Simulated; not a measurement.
# NbMo2Si2, PBE with spin-orbit coupling: a self-consistent calculation at fixed positions

Program: an electronic-structure code (development build), plane waves with its own PAW datasets. The cell is a known structure type with other elements put in, at an estimated volume. It was generated, and needn't be a real material.

## Input

Lengths are in Å, energies in eV and positions fractional. Keys for the starting density, mixing and convergence are left out.

```yaml
crystal:
  lattice:
    - [0.0, 3.984402, 0.0]
    - [3.984402, 0.0, 0.0]
    - [1.992201, 1.992201, -4.668478]
  atoms:
    - { symbol: Nb, position: [0.0, 0.0, 0.0] }
    - { symbol: Mo, position: [0.75, 0.25, 0.5] }
    - { symbol: Mo, position: [0.25, 0.75, 0.5] }
    - { symbol: Si, position: [0.375, 0.375, 0.25] }
    - { symbol: Si, position: [0.625, 0.625, 0.75] }
kpoints:
  mp_grid: { grid: [5, 5, 4], shift: [0.0, 0.0, 0.5] }
magnetization:
  noncollinear: true
  spin_orbit: true
scf:
  occupations: { method: fermi_dirac }
hamiltonian:
  pseudopotentials: { kind: paw_fr }
  xc: pbe
basis:
  ecutwfc: 420
```

## Result

- Free energy: -15737.8280 eV per cell, -3147.5656 eV per atom (its zero depends on the PAW datasets)
- Energy extrapolated to zero smearing: -15737.7656 eV per cell
- Valence electrons: 49
- k-points at the start of the run: 30
- Spin: spinor wavefunctions, with every site's spin moment under 0.01 μB

Electrons near each atom are the smooth valence density's integral over a sphere (radii in Å: Nb 1.40, Mo 1.40, Si 1.40). The spheres may overlap, only waves up to 11 Å⁻¹ are summed, and the values aren't ionic charges.

| Atom | Electrons |
|---|---|
| Nb 1 | 11.09 |
| Mo 2 | 13.36 |
| Mo 3 | 13.36 |
| Si 4 | 4.49 |
| Si 5 | 4.49 |

Long-wave Fourier components of the smooth valence density, as its integral over the cell times exp(-iG·r), in electrons:

| h k l | d, Å | Re | Im |
|---|---|---|---|
| 0 0 1 | 4.668 | -12.1 | 0.00 |
| 0 1 0 | 3.665 | 5.70 | 0.00 |
| 0 1 1 | 3.665 | 5.70 | 0.00 |
| 1 0 0 | 3.665 | 5.70 | 0.00 |
| 1 0 1 | 3.665 | 5.70 | 0.00 |
| 1 1 1 | 2.817 | -6.36 | 0.00 |
| 1 -1 0 | 2.817 | -6.36 | 0.00 |
| 0 1 2 | 2.453 | 5.99 | 0.00 |
| 0 1 -1 | 2.453 | 5.99 | 0.00 |
| 1 0 2 | 2.453 | 5.99 | 0.00 |
| 1 0 -1 | 2.453 | 5.99 | 0.00 |
| 1 1 0 | 2.412 | 16.8 | 0.00 |
| 1 1 2 | 2.412 | 16.8 | 0.00 |
| 1 -1 1 | 2.412 | 16.8 | 0.00 |

This state isn't known to be the ground state.
